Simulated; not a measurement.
# P2Sr2Nb2, r2SCAN: a self-consistent calculation at fixed positions

Program: an electronic-structure code (development build), plane waves with its own PAW datasets. The cell is a known structure type with other elements put in, then strained and with its atoms displaced. It was generated, and needn't be a real material.

## Input

Lengths are in Å, energies in eV and positions fractional. Keys for the starting density, mixing and convergence are left out.

```yaml
crystal:
  lattice:
    - [4.300276, -0.032612, -0.002844]
    - [-2.178381, 3.709882, 0.071442]
    - [-0.005309, 0.150921, 8.026104]
  atoms:
    - { symbol: P, position: [0.324891, 0.637929, 0.267021] }
    - { symbol: P, position: [0.643663, 0.316652, 0.762327] }
    - { symbol: Sr, position: [0.009847, 0.955607, 0.001905] }
    - { symbol: Sr, position: [0.963784, 0.006114, 0.49055] }
    - { symbol: Nb, position: [0.336674, 0.663611, 0.753345] }
    - { symbol: Nb, position: [0.700974, 0.32527, 0.24773] }
kpoints:
  mp_grid: { grid: [5, 5, 3], shift: [0.0, 0.0, 0.0] }
magnetization:
  spin_polarized: false
scf:
  occupations: { method: gaussian, width: 0.0138 }
  lower_state_search: "off"
hamiltonian:
  pseudopotentials: { kind: paw }
  xc: r2scan
basis:
  ecutwfc: 500
```

## Result

- Free energy: -17755.4055 eV per cell, -2959.2342 eV per atom (its zero depends on the PAW datasets)
- Energy extrapolated to zero smearing: -17755.4050 eV per cell
- Valence electrons: 56
- k-points at the start of the run: 38
- Spin: not polarised

Electrons near each atom are the smooth valence density's integral over a sphere (radii in Å: P 1.39, Sr 1.40, Nb 1.40). The spheres may overlap, only waves up to 11 Å⁻¹ are summed, and the values aren't ionic charges.

| Atom | Electrons |
|---|---|
| P 1 | 4.92 |
| P 2 | 4.86 |
| Sr 3 | 8.25 |
| Sr 4 | 8.26 |
| Nb 5 | 11.54 |
| Nb 6 | 11.61 |

Long-wave Fourier components of the smooth valence density, as its integral over the cell times exp(-iG·r), in electrons:

| h k l | d, Å | Re | Im |
|---|---|---|---|
| 0 0 1 | 8.022 | 0.30 | -0.62 |
| 0 0 2 | 4.011 | -11.0 | 1.84 |
| 1 -1 0 | 3.740 | -1.06 | 1.21 |
| 1 0 0 | 3.691 | 1.73 | 1.49 |
| 0 1 0 | 3.691 | 0.42 | 0.67 |
| 1 -1 -1 | 3.416 | 7.77 | -4.89 |
| 0 1 1 | 3.402 | -9.88 | 1.14 |
| 1 0 1 | 3.377 | 10.2 | -3.69 |
| 1 -1 1 | 3.365 | -8.20 | -2.08 |
| 1 0 -1 | 3.330 | -10.1 | 1.21 |
| 0 1 -1 | 3.306 | 9.23 | 1.63 |
| 0 1 2 | 2.769 | 15.5 | 1.52 |
| 1 -1 -2 | 2.763 | 17.1 | -1.59 |
| 1 0 2 | 2.741 | 15.1 | 0.23 |

This state isn't known to be the ground state.
